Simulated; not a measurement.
# ReAg2Cl6, PBE: a self-consistent calculation at fixed positions

Program: an electronic-structure code (development build), plane waves with its own PAW datasets. The cell is strained, with displaced atoms. It was generated, and needn't be a real material.

## Input

Lengths are in Å, energies in eV and positions fractional. Keys for the starting density, mixing and convergence are left out.

```yaml
crystal:
  lattice:
    - [6.590501, 0.014274, 0.038258]
    - [-3.282888, 5.696106, -0.008478]
    - [-3.25867, 1.904378, 5.563919]
  atoms:
    - { symbol: Re, position: [0.50566, 0.496474, 0.478352] }
    - { symbol: Ag, position: [0.786578, 0.233321, 0.289244] }
    - { symbol: Ag, position: [0.246842, 0.768619, 0.715721] }
    - { symbol: Cl, position: [0.402287, 0.299957, 0.268974] }
    - { symbol: Cl, position: [0.733203, 0.872627, 0.250902] }
    - { symbol: Cl, position: [0.161109, 0.628497, 0.269628] }
    - { symbol: Cl, position: [0.614866, 0.764261, 0.72556] }
    - { symbol: Cl, position: [0.284299, 0.173499, 0.75879] }
    - { symbol: Cl, position: [0.847926, 0.388561, 0.735221] }
kpoints:
  mp_grid: { grid: [4, 4, 3], shift: [0.0, 0.5, 0.5] }
magnetization:
  spin_polarized: false
scf:
  occupations: { method: fermi_dirac }
  lower_state_search: "off"
hamiltonian:
  pseudopotentials: { kind: paw }
  xc: pbe
basis:
  ecutwfc: 420
```

## Result

- Free energy: -32529.3060 eV per cell, -3614.3673 eV per atom (its zero depends on the PAW datasets)
- Energy extrapolated to zero smearing: -32529.1708 eV per cell
- Valence electrons: 95
- k-points at the start of the run: 24
- Spin: not polarised

Electrons near each atom are the smooth valence density's integral over a sphere (radii in Å: Re 1.40, Ag 1.40, Cl 1.28). The spheres may overlap, only waves up to 11 Å⁻¹ are summed, and the values aren't ionic charges.

| Atom | Electrons |
|---|---|
| Re 1 | 13.99 |
| Ag 2 | 17.95 |
| Ag 3 | 17.92 |
| Cl 4 | 6.53 |
| Cl 5 | 6.31 |
| Cl 6 | 6.26 |
| Cl 7 | 6.23 |
| Cl 8 | 6.21 |
| Cl 9 | 6.29 |

Long-wave Fourier components of the smooth valence density, as its integral over the cell times exp(-iG·r), in electrons:

| h k l | d, Å | Re | Im |
|---|---|---|---|
| 0 0 1 | 5.579 | -22.2 | -1.40 |
| 1 0 0 | 5.430 | -12.4 | 0.43 |
| 0 1 0 | 5.392 | -11.3 | -0.43 |
| 1 -1 -1 | 5.379 | -14.3 | 2.12 |
| 1 -1 0 | 4.727 | -14.8 | 3.96 |
| 0 1 1 | 4.721 | -13.6 | 2.32 |
| 1 0 -1 | 4.695 | -14.9 | 0.58 |
| 1 0 1 | 3.396 | 31.1 | -2.38 |
| 0 1 -1 | 3.368 | 31.3 | -1.60 |
| 1 -1 -2 | 3.359 | 30.2 | -6.12 |
| 1 1 0 | 3.300 | 26.0 | -0.74 |
| 2 -1 -1 | 3.295 | 23.2 | -7.36 |
| 1 -2 -1 | 3.287 | 25.8 | -6.35 |
| 1 -1 1 | 2.896 | 4.99 | -2.47 |

This state isn't known to be the ground state.
